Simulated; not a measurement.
# Tl2Ca2Sn4, r2SCAN: a self-consistent calculation at fixed positions

Program: an electronic-structure code (development build), plane waves with its own PAW datasets. The cell is a known structure type with other elements put in, at an estimated volume. It was generated, and needn't be a real material.

## Input

Lengths are in Å, energies in eV and positions fractional. Keys for the starting density, mixing and convergence are left out.

```yaml
crystal:
  lattice:
    - [4.671368, 0.0, 0.0]
    - [2.335684, -5.615737, 0.0]
    - [0.0, 0.0, -7.833638]
  atoms:
    - { symbol: Tl, position: [0.788, 0.424, 0.75] }
    - { symbol: Tl, position: [0.212, 0.576, 0.25] }
    - { symbol: Ca, position: [0.067, 0.866, 0.75] }
    - { symbol: Ca, position: [0.933, 0.134, 0.25] }
    - { symbol: Sn, position: [0.359, 0.282, 0.95] }
    - { symbol: Sn, position: [0.641, 0.718, 0.45] }
    - { symbol: Sn, position: [0.641, 0.718, 0.05] }
    - { symbol: Sn, position: [0.359, 0.282, 0.55] }
kpoints:
  mp_grid: { grid: [4, 3, 3], shift: [0.5, 0.5, 0.0] }
magnetization:
  spin_polarized: false
scf:
  occupations: { method: fermi_dirac, width: 0.0489 }
  lower_state_search: "off"
hamiltonian:
  pseudopotentials: { kind: paw }
  xc: r2scan
basis:
  ecutwfc: 500
```

## Result

- Free energy: -50714.7635 eV per cell, -6339.3454 eV per atom (its zero depends on the PAW datasets)
- Energy extrapolated to zero smearing: -50714.7379 eV per cell
- Valence electrons: 102
- k-points at the start of the run: 12
- Spin: not polarised

Electrons near each atom are the smooth valence density's integral over a sphere (radii in Å: Tl 1.40, Ca 1.40, Sn 1.40). The spheres may overlap, only waves up to 11 Å⁻¹ are summed, and the values aren't ionic charges.

| Atom | Electrons |
|---|---|
| Tl 1 | 11.55 |
| Tl 2 | 11.55 |
| Ca 3 | 8.39 |
| Ca 4 | 8.39 |
| Sn 5 | 12.30 |
| Sn 6 | 12.30 |
| Sn 7 | 12.30 |
| Sn 8 | 12.30 |

Long-wave Fourier components of the smooth valence density, as its integral over the cell times exp(-iG·r), in electrons:

| h k l | d, Å | Re | Im |
|---|---|---|---|
| 0 1 0 | 5.616 | -17.5 | 0.00 |
| 0 1 1 | 4.564 | 11.0 | 0.00 |
| 0 1 -1 | 4.564 | -11.0 | 0.00 |
| 1 0 0 | 4.313 | -9.08 | 0.00 |
| 1 1 0 | 4.313 | -9.07 | 0.00 |
| 0 0 2 | 3.917 | 1.18 | 0.00 |
| 1 0 1 | 3.778 | -2.01 | 0.00 |
| 1 0 -1 | 3.778 | 2.01 | 0.00 |
| 1 1 1 | 3.778 | 2.01 | 0.00 |
| 1 1 -1 | 3.778 | -2.01 | 0.00 |
| 0 1 2 | 3.213 | -0.16 | 0.00 |
| 0 1 -2 | 3.213 | -0.16 | 0.00 |
| 1 2 0 | 2.921 | 22.6 | 0.00 |
| 1 -1 0 | 2.921 | 22.7 | 0.00 |

This state isn't known to be the ground state.
